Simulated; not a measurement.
# Er2As6Co2, a composed functional: a self-consistent calculation at fixed positions

Program: an electronic-structure code (development build), plane waves with its own PAW datasets. The cell is a known structure type with other elements put in, at an estimated volume. It was generated, and needn't be a real material.

## Input

Lengths are in Å, energies in eV and positions fractional. Keys for the starting density, mixing and convergence are left out.

```yaml
crystal:
  lattice:
    - [6.29665539, 0.0, 0.0]
    - [-3.14832769, 5.45306549, 0.0]
    - [0.0, 0.0, 5.84956643]
  atoms:
    - { symbol: Er, position: [0.3333, 0.6667, 0.75] }
    - { symbol: Er, position: [0.6666, 0.3333, 0.25] }
    - { symbol: As, position: [0.19322, 0.3864, 0.25] }
    - { symbol: As, position: [0.80682, 0.19322, 0.75] }
    - { symbol: As, position: [0.6136, 0.80682, 0.25] }
    - { symbol: As, position: [0.80678, 0.6136, 0.75] }
    - { symbol: As, position: [0.19318, 0.80678, 0.25] }
    - { symbol: As, position: [0.3864, 0.19318, 0.75] }
    - { symbol: Co, position: [0.0, 0.0, 0.0] }
    - { symbol: Co, position: [0.0, 0.0, 0.5] }
kpoints:
  mp_grid: { grid: [4, 4, 3], shift: [0.0, 0.0, 0.5] }
magnetization:
  spin_polarized: false
scf:
  occupations: { method: fermi_dirac }
  lower_state_search: "off"
hamiltonian:
  pseudopotentials: { kind: paw }
  xc: { exchange: rpbe, correlation: pbe }
basis:
  ecutwfc: 420
```

## Result

- Free energy: -63633.0561 eV per cell, -6363.3056 eV per atom (its zero depends on the PAW datasets)
- Energy extrapolated to zero smearing: -63632.4419 eV per cell
- Valence electrons: 168
- k-points at the start of the run: 20
- Spin: not polarised

Electrons near each atom are the smooth valence density's integral over a sphere (radii in Å: Er 1.40, As 1.40, Co 1.39). The spheres may overlap, only waves up to 11 Å⁻¹ are summed, and the values aren't ionic charges.

| Atom | Electrons |
|---|---|
| Er 1 | 19.90 |
| Er 2 | 19.90 |
| As 3 | 14.04 |
| As 4 | 14.04 |
| As 5 | 14.04 |
| As 6 | 14.04 |
| As 7 | 14.04 |
| As 8 | 14.04 |
| Co 9 | 16.54 |
| Co 10 | 16.54 |

Long-wave Fourier components of the smooth valence density, as its integral over the cell times exp(-iG·r), in electrons:

| h k l | d, Å | Re | Im |
|---|---|---|---|
| 0 1 0 | 5.453 | 10.4 | 0.00 |
| 1 0 0 | 5.453 | 10.4 | -0.01 |
| 1 -1 0 | 5.453 | 10.4 | -0.01 |
| 0 1 1 | 3.989 | -0.73 | 0.00 |
| 0 1 -1 | 3.989 | 0.73 | 0.00 |
| 1 0 1 | 3.989 | 0.72 | 0.01 |
| 1 0 -1 | 3.989 | -0.72 | -0.01 |
| 1 -1 1 | 3.989 | -0.72 | -0.01 |
| 1 -1 -1 | 3.989 | 0.72 | 0.01 |
| 1 1 0 | 3.148 | 40.0 | 0.01 |
| 1 -2 0 | 3.148 | 40.0 | 0.01 |
| 2 -1 0 | 3.148 | 40.0 | 0.02 |
| 0 0 2 | 2.925 | -62.7 | 0.00 |
| 0 2 0 | 2.727 | -15.4 | 0.00 |

This state isn't known to be the ground state.
